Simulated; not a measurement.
# CdO, PBE: a self-consistent calculation at fixed positions

Program: an electronic-structure code (development build), plane waves with its own PAW datasets. The cell matches entry 9006684 of the Crystallography Open Database, at 1.015 times its volume per atom.

## Input

Lengths are in Å, energies in eV and positions fractional. Keys for the starting density, mixing and convergence are left out.

```yaml
crystal:
  lattice:
    - [0.0, 2.35911846, 2.35911846]
    - [2.35911846, 0.0, 2.35911846]
    - [2.35911846, 2.35911846, 0.0]
  atoms:
    - { symbol: Cd, position: [0.0, 0.0, 0.0] }
    - { symbol: O, position: [0.5, 0.5, 0.5] }
kpoints:
  mp_grid: { grid: [7, 7, 7], shift: [0.0, 0.0, 0.0] }
magnetization:
  spin_polarized: false
scf:
  occupations: { method: fermi_dirac }
  lower_state_search: "off"
hamiltonian:
  pseudopotentials: { kind: paw }
  xc: pbe
basis:
  ecutwfc: 420
```

## Result

- Free energy: -8821.4328 eV per cell, -4410.7164 eV per atom (its zero depends on the PAW datasets)
- Energy extrapolated to zero smearing: -8821.4313 eV per cell
- Valence electrons: 26
- k-points at the start of the run: 20
- Spin: not polarised

Electrons near each atom are the smooth valence density's integral over a sphere (radii in Å: Cd 1.40, O 0.95). The spheres may overlap, only waves up to 11 Å⁻¹ are summed, and the values aren't ionic charges.

| Atom | Electrons |
|---|---|
| Cd 1 | 18.70 |
| O 2 | 5.58 |

Long-wave Fourier components of the smooth valence density, as its integral over the cell times exp(-iG·r), in electrons:

| h k l | d, Å | Re | Im |
|---|---|---|---|
| 0 0 1 | 2.724 | 8.39 | 0.00 |
| 0 1 0 | 2.724 | 8.39 | 0.00 |
| 1 0 0 | 2.724 | 8.39 | 0.00 |
| 1 1 1 | 2.724 | 8.39 | 0.00 |
| 0 1 1 | 2.359 | 14.8 | 0.00 |
| 1 0 1 | 2.359 | 14.8 | 0.00 |
| 1 1 0 | 2.359 | 14.8 | 0.00 |
| 0 1 -1 | 1.668 | 9.37 | 0.00 |
| 1 0 -1 | 1.668 | 9.37 | 0.00 |
| 1 1 2 | 1.668 | 9.37 | 0.00 |
| 1 2 1 | 1.668 | 9.37 | 0.00 |
| 1 -1 0 | 1.668 | 9.37 | 0.00 |
| 2 1 1 | 1.668 | 9.37 | 0.00 |
| 0 1 2 | 1.423 | 3.75 | 0.00 |

This state isn't known to be the ground state.
